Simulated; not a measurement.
# Si4O2N4, PBE: a self-consistent calculation at fixed positions

Program: an electronic-structure code (development build), plane waves with its own PAW datasets. The cell is strained, with displaced atoms. It was generated, and needn't be a real material.

## Input

Lengths are in Å, energies in eV and positions fractional. Keys for the starting density, mixing and convergence are left out.

```yaml
crystal:
  lattice:
    - [4.353362, 2.682444, -0.029667]
    - [4.37088, -2.710875, -0.057219]
    - [0.047202, -0.024294, -4.767431]
  atoms:
    - { symbol: Si, position: [0.332317, 0.029006, 0.717049] }
    - { symbol: Si, position: [0.666479, 0.972281, 0.212793] }
    - { symbol: Si, position: [0.970597, 0.678532, 0.726565] }
    - { symbol: Si, position: [0.034724, 0.334122, 0.232764] }
    - { symbol: O, position: [0.210797, 0.785084, 0.776866] }
    - { symbol: O, position: [0.789438, 0.215452, 0.273411] }
    - { symbol: "N", position: [0.356916, 0.075762, 0.363046] }
    - { symbol: "N", position: [0.640101, 0.930753, 0.877582] }
    - { symbol: "N", position: [0.914126, 0.657706, 0.363158] }
    - { symbol: "N", position: [0.085744, 0.342512, 0.867737] }
kpoints:
  mp_grid: { grid: [4, 4, 4], shift: [0.5, 0.0, 0.0] }
magnetization:
  spin_polarized: false
scf:
  occupations: { method: fermi_dirac }
  lower_state_search: "off"
hamiltonian:
  pseudopotentials: { kind: paw }
  xc: pbe
basis:
  ecutwfc: 420
```

## Result

- Free energy: -5224.0757 eV per cell, -522.4076 eV per atom (its zero depends on the PAW datasets)
- Energy extrapolated to zero smearing: -5224.0757 eV per cell
- Valence electrons: 48
- k-points at the start of the run: 32
- Spin: not polarised

Electrons near each atom are the smooth valence density's integral over a sphere (radii in Å: Si 1.40, O 0.95, N 1.02). The spheres may overlap, only waves up to 11 Å⁻¹ are summed, and the values aren't ionic charges.

| Atom | Electrons |
|---|---|
| Si 1 | 6.48 |
| Si 2 | 6.81 |
| Si 3 | 6.29 |
| Si 4 | 6.42 |
| O 5 | 6.00 |
| O 6 | 5.96 |
| N 7 | 5.52 |
| N 8 | 5.51 |
| N 9 | 5.44 |
| N 10 | 5.40 |

Long-wave Fourier components of the smooth valence density, as its integral over the cell times exp(-iG·r), in electrons:

| h k l | d, Å | Re | Im |
|---|---|---|---|
| 0 0 1 | 4.766 | 0.50 | -0.41 |
| 0 1 0 | 4.600 | 7.52 | -0.14 |
| 1 0 0 | 4.574 | 6.58 | -0.11 |
| 1 1 0 | 4.361 | -9.93 | 0.20 |
| 0 1 1 | 3.342 | -8.28 | -0.72 |
| 1 0 1 | 3.303 | 9.13 | 0.47 |
| 1 0 -1 | 3.297 | -9.44 | 0.37 |
| 0 1 -1 | 3.279 | 8.74 | -0.61 |
| 1 1 1 | 3.250 | -0.36 | 0.57 |
| 1 1 -1 | 3.186 | -0.02 | -0.20 |
| 1 -1 0 | 2.696 | -10.2 | -0.08 |
| 1 2 0 | 2.566 | -5.20 | 0.24 |
| 2 1 0 | 2.553 | -3.55 | 0.05 |
| 0 0 2 | 2.383 | -9.85 | 13.4 |

This state isn't known to be the ground state.
